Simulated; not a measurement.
# PrSi2Fe2, PBE: a self-consistent calculation at fixed positions

Program: an electronic-structure code (development build), plane waves with its own PAW datasets. The cell is strained, with displaced atoms. It was generated, and needn't be a real material.

## Input

Lengths are in Å, energies in eV and positions fractional. Keys for the starting density, mixing and convergence are left out.

```yaml
crystal:
  lattice:
    - [0.070872, 3.84352, 0.087065]
    - [3.926685, 0.070872, 0.013933]
    - [1.981408, 1.848651, -4.724529]
  atoms:
    - { symbol: Pr, position: [0.991255, 0.020408, 0.998197] }
    - { symbol: Si, position: [0.431641, 0.396337, 0.246246] }
    - { symbol: Si, position: [0.643281, 0.643189, 0.697845] }
    - { symbol: Fe, position: [0.784038, 0.275983, 0.475199] }
    - { symbol: Fe, position: [0.235763, 0.711742, 0.517055] }
kpoints:
  mp_grid: { grid: [5, 5, 4], shift: [0.5, 0.0, 0.0] }
magnetization:
  spin_polarized: false
scf:
  occupations: { method: fermi_dirac }
  lower_state_search: "off"
hamiltonian:
  pseudopotentials: { kind: paw }
  xc: pbe
basis:
  ecutwfc: 420
```

## Result

- Free energy: -17168.9362 eV per cell, -3433.7872 eV per atom (its zero depends on the PAW datasets)
- Energy extrapolated to zero smearing: -17168.7641 eV per cell
- Valence electrons: 53
- k-points at the start of the run: 51
- Spin: not polarised

Electrons near each atom are the smooth valence density's integral over a sphere (radii in Å: Pr 1.40, Si 1.40, Fe 1.40). The spheres may overlap, only waves up to 11 Å⁻¹ are summed, and the values aren't ionic charges.

| Atom | Electrons |
|---|---|
| Pr 1 | 10.57 |
| Si 2 | 4.13 |
| Si 3 | 4.37 |
| Fe 4 | 16.50 |
| Fe 5 | 16.51 |

Long-wave Fourier components of the smooth valence density, as its integral over the cell times exp(-iG·r), in electrons:

| h k l | d, Å | Re | Im |
|---|---|---|---|
| 0 0 1 | 4.771 | -19.3 | -0.69 |
| 0 1 0 | 3.637 | -0.51 | -0.81 |
| 0 1 1 | 3.622 | 6.86 | -0.84 |
| 1 0 0 | 3.618 | 8.31 | 0.81 |
| 1 0 1 | 3.507 | 4.83 | 0.58 |
| 1 1 1 | 2.795 | -14.9 | -0.67 |
| 1 -1 0 | 2.696 | -15.3 | 2.83 |
| 1 0 -1 | 2.506 | -0.82 | 0.32 |
| 0 1 -1 | 2.478 | 11.5 | -0.73 |
| 0 1 2 | 2.464 | 6.09 | -0.09 |
| 1 1 0 | 2.452 | 22.8 | -0.76 |
| 1 0 2 | 2.397 | 2.35 | 0.41 |
| 0 0 2 | 2.386 | 21.6 | 0.67 |
| 1 -1 -1 | 2.375 | 22.8 | -1.79 |

This state isn't known to be the ground state.
